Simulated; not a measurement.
# F6PdNb, PBE with spin-orbit coupling: a self-consistent calculation at fixed positions

Program: an electronic-structure code (development build), plane waves with its own PAW datasets. The cell is a known structure type with other elements put in, then strained and with its atoms displaced. It was generated, and needn't be a real material.

## Input

Lengths are in Å, energies in eV and positions fractional. Keys for the starting density, mixing and convergence are left out.

```yaml
crystal:
  lattice:
    - [5.034144, -0.052335, -0.03332]
    - [-2.562395, 4.416051, -0.005996]
    - [-0.000835, -2.950965, 4.712552]
  atoms:
    - { symbol: F, position: [0.238595, 0.885592, 0.784698] }
    - { symbol: F, position: [0.902057, 0.125172, 0.766918] }
    - { symbol: F, position: [0.659408, 0.499559, 0.707225] }
    - { symbol: F, position: [0.797151, 0.114044, 0.276569] }
    - { symbol: F, position: [0.160912, 0.938459, 0.277991] }
    - { symbol: F, position: [0.334764, 0.43398, 0.226302] }
    - { symbol: Pd, position: [0.998274, 0.974838, 0.011904], spin: 1, spin_axis: [-0.00015, -0.53073, 0.84754] }
    - { symbol: Nb, position: [0.47603, 0.974999, 0.502743], spin: -1, spin_axis: [-0.00015, -0.53073, 0.84754] }
kpoints:
  mp_grid: { grid: [5, 5, 4], shift: [0.0, 0.0, 0.5] }
magnetization:
  noncollinear: true
  spin_orbit: true
scf:
  occupations: { method: gaussian, width: 0.0314 }
hamiltonian:
  pseudopotentials: { kind: paw_fr }
  xc: pbe
total_charge: -1
basis:
  ecutwfc: 420
```

## Result

- Free energy: -16365.3656 eV per cell, -2045.6707 eV per atom (its zero depends on the PAW datasets)
- Energy extrapolated to zero smearing: -16365.3640 eV per cell
- Valence electrons: 74
- k-points at the start of the run: 100
- Spin: spinor wavefunctions
- Total spin moment of the cell: about (-0.5, 0.1, -0.2) μB

Electrons near each atom are the smooth valence density's integral over a sphere (radii in Å: F 0.96, Pd 1.40, Nb 1.40). The spheres may overlap, only waves up to 11 Å⁻¹ are summed, and the values aren't ionic charges. The spin moments are the program's own, under a smooth weight round each atom that overlaps its neighbours', so an atom can show some of a neighbour's spin and they needn't add up to the total.

| Atom | Electrons | Spin moment (x, y, z), μB |
|---|---|---|
| F 1 | 6.87 | 0.00, 0.00, 0.01 |
| F 2 | 6.77 | 0.03, 0.00, 0.03 |
| F 3 | 6.84 | -0.03, 0.01, -0.01 |
| F 4 | 6.84 | 0.01, 0.00, 0.02 |
| F 5 | 6.94 | 0.00, 0.00, 0.01 |
| F 6 | 6.89 | 0.02, 0.00, 0.03 |
| Pd 7 | 19.20 | 0.58, -0.08, 0.48 |
| Nb 8 | 11.88 | -0.83, 0.14, -0.53 |

Long-wave Fourier components of the smooth valence density, as its integral over the cell times exp(-iG·r), in electrons:

| h k l | d, Å | Re | Im |
|---|---|---|---|
| 0 0 1 | 4.697 | 4.24 | -1.03 |
| 1 -1 0 | 4.213 | 9.21 | -2.82 |
| 0 1 -1 | 4.203 | 9.15 | 3.75 |
| 1 0 0 | 4.117 | 9.33 | -3.13 |
| 1 -1 1 | 3.725 | 27.3 | -4.36 |
| 1 0 -1 | 3.715 | 28.4 | -0.95 |
| 0 1 0 | 3.708 | 28.4 | -1.06 |
| 0 1 -2 | 2.761 | 10.9 | -1.09 |
| 1 -1 -1 | 2.760 | 10.7 | 3.15 |
| 1 0 1 | 2.710 | 10.9 | -2.18 |
| 1 -2 1 | 2.553 | 3.59 | -5.19 |
| 2 -1 0 | 2.517 | 3.06 | 2.27 |
| 1 1 -1 | 2.507 | 1.35 | 3.08 |
| 1 0 -2 | 2.380 | -1.10 | -2.11 |

This state isn't known to be the ground state.
